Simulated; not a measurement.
# ReZr, PBEsol +U with spin-orbit coupling: a self-consistent calculation at fixed positions

Program: an electronic-structure code (development build), plane waves with its own PAW datasets. The cell is a known structure type with other elements put in, then strained and with its atoms displaced. It was generated, and needn't be a real material.

## Input

Lengths are in Å, energies in eV and positions fractional. Keys for the starting density, mixing and convergence are left out.

```yaml
crystal:
  lattice:
    - [3.268838, 0.004535, -0.000523]
    - [0.004535, 3.281091, 0.001501]
    - [-0.000523, 0.001501, 3.284974]
  atoms:
    - { symbol: Re, position: [0.909132, 0.009898, 0.099417], spin: 2, spin_axis: [-0.00016, 0.00046, 1.0] }
    - { symbol: Zr, position: [0.426066, 0.507671, 0.512166] }
kpoints:
  mp_grid: { grid: [6, 6, 6], shift: [0.0, 0.5, 0.0] }
magnetization:
  noncollinear: true
  spin_orbit: true
scf:
  occupations: { method: fermi_dirac, width: 0.0962 }
hamiltonian:
  pseudopotentials: { kind: paw_fr }
  xc: pbesol
  hubbard:
    projectors: all-electron-ortho-atomic
    sites: [{ species: Re, l: d, u_eff: 1.19 }]
basis:
  ecutwfc: 420
```

## Result

- Free energy: -14891.7737 eV per cell, -7445.8868 eV per atom (its zero depends on the PAW datasets)
- Energy extrapolated to zero smearing: -14891.7468 eV per cell
- Valence electrons: 27
- k-points at the start of the run: 216
- Spin: spinor wavefunctions, with every site's spin moment under 0.01 μB

Electrons near each atom are the smooth valence density's integral over a sphere (radii in Å: Re 1.40, Zr 1.40). The spheres may overlap, only waves up to 11 Å⁻¹ are summed, and the values aren't ionic charges.

| Atom | Electrons |
|---|---|
| Re 1 | 13.78 |
| Zr 2 | 10.42 |

Eigenvalues of the Hubbard occupation matrices (spin and orbital together):

- Re 1 5d: 0.48 0.48 0.50 0.50 0.60 0.60 0.74 0.74 0.75 0.75

Long-wave Fourier components of the smooth valence density, as its integral over the cell times exp(-iG·r), in electrons:

| h k l | d, Å | Re | Im |
|---|---|---|---|
| 0 0 1 | 3.285 | 0.73 | -4.84 |
| 0 1 0 | 3.281 | 2.46 | -0.25 |
| 1 0 0 | 3.269 | 1.71 | 1.94 |
| 0 1 1 | 2.322 | 8.63 | -4.25 |
| 0 1 -1 | 2.320 | 9.08 | 3.25 |
| 1 1 0 | 2.319 | 8.87 | 4.52 |
| 1 0 -1 | 2.317 | 5.65 | 7.55 |
| 1 0 1 | 2.317 | 9.65 | 1.24 |
| 1 -1 0 | 2.312 | 8.26 | 5.46 |
| 1 1 1 | 1.895 | 1.37 | -1.39 |
| 1 1 -1 | 1.894 | -0.75 | 2.31 |
| 1 -1 -1 | 1.892 | -1.07 | 2.26 |
| 1 -1 1 | 1.890 | 1.49 | -1.13 |
| 0 0 2 | 1.643 | 2.82 | -3.04 |

This state isn't known to be the ground state.
